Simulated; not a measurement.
# Ba2H6NaOs, a composed functional: a self-consistent calculation at fixed positions

Program: an electronic-structure code (development build), plane waves with its own PAW datasets. The cell is a known structure type with other elements put in, at an estimated volume. It was generated, and needn't be a real material.

## Input

Lengths are in Å, energies in eV and positions fractional. Keys for the starting density, mixing and convergence are left out.

```yaml
crystal:
  lattice:
    - [0.0, 4.05919821, 4.05919821]
    - [4.05919821, 0.0, 4.05919821]
    - [4.05919821, 4.05919821, 0.0]
  atoms:
    - { symbol: Ba, position: [0.25, 0.25, 0.25] }
    - { symbol: Ba, position: [0.75, 0.75, 0.75] }
    - { symbol: H, position: [0.7744, 0.2256, 0.2256] }
    - { symbol: H, position: [0.2256, 0.7744, 0.2256] }
    - { symbol: H, position: [0.2256, 0.7744, 0.7744] }
    - { symbol: H, position: [0.7744, 0.2256, 0.7744] }
    - { symbol: H, position: [0.2256, 0.2256, 0.7744] }
    - { symbol: H, position: [0.7744, 0.7744, 0.2256] }
    - { symbol: Na, position: [0.5, 0.5, 0.5] }
    - { symbol: Os, position: [0.0, 0.0, 0.0] }
kpoints:
  mp_grid: { grid: [4, 4, 4], shift: [0.0, 0.0, 0.0] }
magnetization:
  spin_polarized: false
scf:
  occupations: { method: fermi_dirac, width: 0.0474 }
  lower_state_search: "off"
hamiltonian:
  pseudopotentials: { kind: paw }
  xc: { exchange: { pbe: 0.33, slater: 0.67 }, correlation: pbe }
basis:
  ecutwfc: 420
```

## Result

- Free energy: -24294.0290 eV per cell, -2429.4029 eV per atom (its zero depends on the PAW datasets)
- Energy extrapolated to zero smearing: -24294.0246 eV per cell
- Valence electrons: 51
- k-points at the start of the run: 8
- Spin: not polarised

Electrons near each atom are the smooth valence density's integral over a sphere (radii in Å: Ba 1.40, H 0.66, Na 1.40, Os 1.40). The spheres may overlap, only waves up to 11 Å⁻¹ are summed, and the values aren't ionic charges.

| Atom | Electrons |
|---|---|
| Ba 1 | 7.38 |
| Ba 2 | 7.38 |
| H 3 | 0.63 |
| H 4 | 0.63 |
| H 5 | 0.63 |
| H 6 | 0.63 |
| H 7 | 0.63 |
| H 8 | 0.63 |
| Na 9 | 8.48 |
| Os 10 | 14.97 |

Long-wave Fourier components of the smooth valence density, as its integral over the cell times exp(-iG·r), in electrons:

| h k l | d, Å | Re | Im |
|---|---|---|---|
| 0 0 1 | 4.687 | 5.77 | 0.00 |
| 0 1 0 | 4.687 | 5.77 | 0.00 |
| 1 0 0 | 4.687 | 5.77 | 0.00 |
| 1 1 1 | 4.687 | 5.77 | 0.00 |
| 0 1 1 | 4.059 | 10.2 | 0.00 |
| 1 0 1 | 4.059 | 10.2 | 0.00 |
| 1 1 0 | 4.059 | 10.2 | 0.00 |
| 1 2 1 | 2.870 | 20.2 | 0.00 |
| 2 1 1 | 2.870 | 20.2 | 0.00 |
| 0 1 -1 | 2.870 | 20.2 | 0.00 |
| 1 0 -1 | 2.870 | 20.2 | 0.00 |
| 1 1 2 | 2.870 | 20.2 | 0.00 |
| 1 -1 0 | 2.870 | 20.2 | 0.00 |
| 0 1 2 | 2.448 | 0.75 | 0.00 |

This state isn't known to be the ground state.
